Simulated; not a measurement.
# NiAs, PBE: a self-consistent calculation at fixed positions

Program: an electronic-structure code (development build), plane waves with its own PAW datasets. The cell is a known structure type with other elements put in, at an estimated volume. It was generated, and needn't be a real material.

## Input

Lengths are in Å, energies in eV and positions fractional. Keys for the starting density, mixing and convergence are left out.

```yaml
crystal:
  lattice:
    - [0.0, 2.78191127, 2.78191127]
    - [2.78191127, 0.0, 2.78191127]
    - [2.78191127, 2.78191127, 0.0]
  atoms:
    - { symbol: Ni, position: [0.0, 0.0, 0.0], spin: 3.0 }
    - { symbol: As, position: [0.25, 0.25, 0.25] }
kpoints:
  mp_grid: { grid: [6, 6, 6], shift: [0.0, 0.0, 0.0] }
magnetization:
  spin_polarized: true
scf:
  occupations: { method: fermi_dirac }
hamiltonian:
  pseudopotentials: { kind: paw }
  xc: pbe
basis:
  ecutwfc: 420
```

## Result

- Free energy: -10695.6080 eV per cell, -5347.8040 eV per atom (its zero depends on the PAW datasets)
- Energy extrapolated to zero smearing: -10695.5800 eV per cell
- Valence electrons: 33
- k-points at the start of the run: 16
- Spin: collinear, with every site's spin moment under 0.01 μB

Electrons near each atom are the smooth valence density's integral over a sphere (radii in Å: Ni 1.38, As 1.40). The spheres may overlap, only waves up to 11 Å⁻¹ are summed, and the values aren't ionic charges.

| Atom | Electrons |
|---|---|
| Ni 1 | 17.50 |
| As 2 | 13.97 |

Long-wave Fourier components of the smooth valence density, as the integral over the cell of the density times exp(-iG·r), in electrons:

| h k l | d, Å | Re | Im |
|---|---|---|---|
| 0 0 1 | 3.212 | 14.0 | -10.4 |
| 0 1 0 | 3.212 | 14.0 | -10.4 |
| 1 0 0 | 3.212 | 14.0 | -10.4 |
| 1 1 1 | 3.212 | 14.0 | 10.4 |
| 0 1 1 | 2.782 | 3.56 | 0.00 |
| 1 0 1 | 2.782 | 3.56 | 0.00 |
| 1 1 0 | 2.782 | 3.56 | 0.00 |
| 0 1 -1 | 1.967 | 17.4 | 0.00 |
| 1 0 -1 | 1.967 | 17.4 | 0.00 |
| 1 1 2 | 1.967 | 17.4 | 0.00 |
| 1 2 1 | 1.967 | 17.4 | 0.00 |
| 1 -1 0 | 1.967 | 17.4 | 0.00 |
| 2 1 1 | 1.967 | 17.4 | 0.00 |
| 0 1 2 | 1.678 | 8.87 | 5.84 |

This state isn't known to be the ground state.
